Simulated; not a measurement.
# Sr4H8, a composed functional: a self-consistent calculation at fixed positions

Program: an electronic-structure code (development build), plane waves with its own PAW datasets. The cell is a slab in vacuum. It was generated, and needn't be a real material.

## Input

Lengths are in Å, energies in eV and positions fractional. Keys for the starting density, mixing and convergence are left out.

```yaml
crystal:
  lattice:
    - [6.288952, 0.0, 0.0]
    - [-0.058947, -7.27931, 0.0]
    - [0.0, 0.0, 14.379535]
  atoms:
    - { symbol: Sr, position: [0.255038, 0.888246, 0.060694] }
    - { symbol: Sr, position: [0.254538, 0.390971, 0.204681] }
    - { symbol: Sr, position: [0.752587, 0.606264, 0.062067] }
    - { symbol: Sr, position: [0.733021, 0.106863, 0.206419] }
    - { symbol: H, position: [0.634759, 0.932086, 0.062381] }
    - { symbol: H, position: [0.852788, 0.41715, 0.197267] }
    - { symbol: H, position: [0.124633, 0.57195, 0.065549] }
    - { symbol: H, position: [0.363228, 0.076556, 0.197243] }
    - { symbol: H, position: [0.066381, 0.161029, 0.059657] }
    - { symbol: H, position: [0.479582, 0.657624, 0.199751] }
    - { symbol: H, position: [0.548867, 0.342647, 0.068094] }
    - { symbol: H, position: [0.923603, 0.831869, 0.204153] }
kpoints:
  mp_grid: { grid: [3, 3, 1], shift: [0.5, 0.0, 0.0] }
magnetization:
  spin_polarized: false
scf:
  occupations: { method: fermi_dirac }
  lower_state_search: "off"
hamiltonian:
  pseudopotentials: { kind: paw }
  xc:
    exchange: { pbe: { weight: 1.0, kappa: 0.74, mu: 0.1307 } }
    correlation: pbe
basis:
  ecutwfc: 420
```

## Result

- Free energy: -14082.5090 eV per cell, -1173.5424 eV per atom (its zero depends on the PAW datasets)
- Energy extrapolated to zero smearing: -14082.5090 eV per cell
- Valence electrons: 48
- k-points at the start of the run: 5
- Spin: not polarised

Electrons near each atom are the smooth valence density's integral over a sphere (radii in Å: Sr 1.40, H 0.66). The spheres may overlap, only waves up to 11 Å⁻¹ are summed, and the values aren't ionic charges.

| Atom | Electrons |
|---|---|
| Sr 1 | 8.01 |
| Sr 2 | 8.00 |
| Sr 3 | 8.03 |
| Sr 4 | 8.02 |
| H 5 | 0.61 |
| H 6 | 0.61 |
| H 7 | 0.62 |
| H 8 | 0.63 |
| H 9 | 0.58 |
| H 10 | 0.59 |
| H 11 | 0.59 |
| H 12 | 0.58 |

Long-wave Fourier components of the smooth valence density, as the integral over the cell of the density times exp(-iG·r), in electrons:

| h k l | d, Å | Re | Im |
|---|---|---|---|
| 0 0 1 | 14.380 | 28.1 | -31.1 |
| 0 1 0 | 7.279 | -0.15 | 0.00 |
| 0 0 2 | 7.190 | -2.70 | -26.5 |
| 0 1 1 | 6.495 | -5.27 | 5.75 |
| 0 1 -1 | 6.495 | 4.89 | 5.51 |
| 1 0 0 | 6.289 | -1.32 | 0.33 |
| 1 0 1 | 5.762 | -0.02 | 1.13 |
| 1 0 -1 | 5.762 | -0.89 | -1.26 |
| 0 1 2 | 5.115 | 1.22 | 12.9 |
| 0 1 -2 | 5.115 | -1.38 | 12.2 |
| 0 0 3 | 4.793 | -6.79 | -4.99 |
| 1 -1 0 | 4.778 | -0.74 | -0.62 |
| 1 1 0 | 4.740 | -1.31 | 0.39 |
| 1 0 2 | 4.734 | 0.96 | 0.25 |

This state isn't known to be the ground state.
